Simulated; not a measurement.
# Zn2Th, a composed functional: a self-consistent calculation at fixed positions

Program: an electronic-structure code (development build), plane waves with its own PAW datasets. The cell matches entry 2310352 of the Crystallography Open Database, at 1.041 times its volume per atom.

## Input

Lengths are in Å, energies in eV and positions fractional. Keys for the starting density, mixing and convergence are left out.

```yaml
crystal:
  lattice:
    - [4.5579604, 0.0, 0.0]
    - [-2.2789802, 3.94731331, 0.0]
    - [0.0, 0.0, 3.76840044]
  atoms:
    - { symbol: Zn, position: [0.3333, 0.6667, 0.5] }
    - { symbol: Zn, position: [0.6666, 0.3333, 0.5] }
    - { symbol: Th, position: [0.0, 0.0, 0.0] }
kpoints:
  mp_grid: { grid: [3, 3, 3], shift: [0, 0, 0] }
magnetization:
  spin_polarized: false
scf:
  occupations: { method: fermi_dirac }
hamiltonian:
  pseudopotentials: { kind: paw }
  xc: { exchange: pbesol, correlation: pbesol, exx: { coeff: 0.325 } }
basis:
  ecutwfc: 420
```

## Result

The hybrid ran on the mesh above. Its free energy and density were then corrected to a 5×5×5 mesh, by adding the change that a PBEsol run showed between the two meshes.

- Free energy: -19709.0238 eV per cell, -6569.6746 eV per atom (its zero depends on the PAW datasets)
- Valence electrons: 36
- k-points at the start of the run: 8
- Spin: not polarised

Electrons near each atom are the smooth valence density's integral over a sphere (radii in Å: Zn 1.40, Th 1.40). The spheres may overlap, only waves up to 11 Å⁻¹ are summed, and the values aren't ionic charges.

| Atom | Electrons |
|---|---|
| Zn 1 | 11.33 |
| Zn 2 | 11.33 |
| Th 3 | 8.42 |

Long-wave Fourier components of the smooth valence density, as its integral over the cell times exp(-iG·r), in electrons:

| h k l | d, Å | Re | Im |
|---|---|---|---|
| 0 1 0 | 3.947 | -3.78 | 0.00 |
| 1 0 0 | 3.947 | -3.81 | 0.00 |
| 1 -1 0 | 3.947 | -3.81 | 0.00 |
| 0 0 1 | 3.768 | -13.5 | 0.00 |
| 0 1 1 | 2.726 | 10.9 | 0.00 |
| 0 1 -1 | 2.726 | 10.9 | 0.00 |
| 1 0 1 | 2.726 | 10.9 | 0.00 |
| 1 0 -1 | 2.726 | 10.9 | 0.00 |
| 1 -1 1 | 2.726 | 10.9 | 0.00 |
| 1 -1 -1 | 2.726 | 10.9 | 0.00 |
| 1 1 0 | 2.279 | 15.9 | 0.00 |
| 1 -2 0 | 2.279 | 15.9 | 0.00 |
| 2 -1 0 | 2.279 | 15.9 | 0.01 |
| 0 2 0 | 1.974 | -5.23 | 0.00 |

This state isn't known to be the ground state.
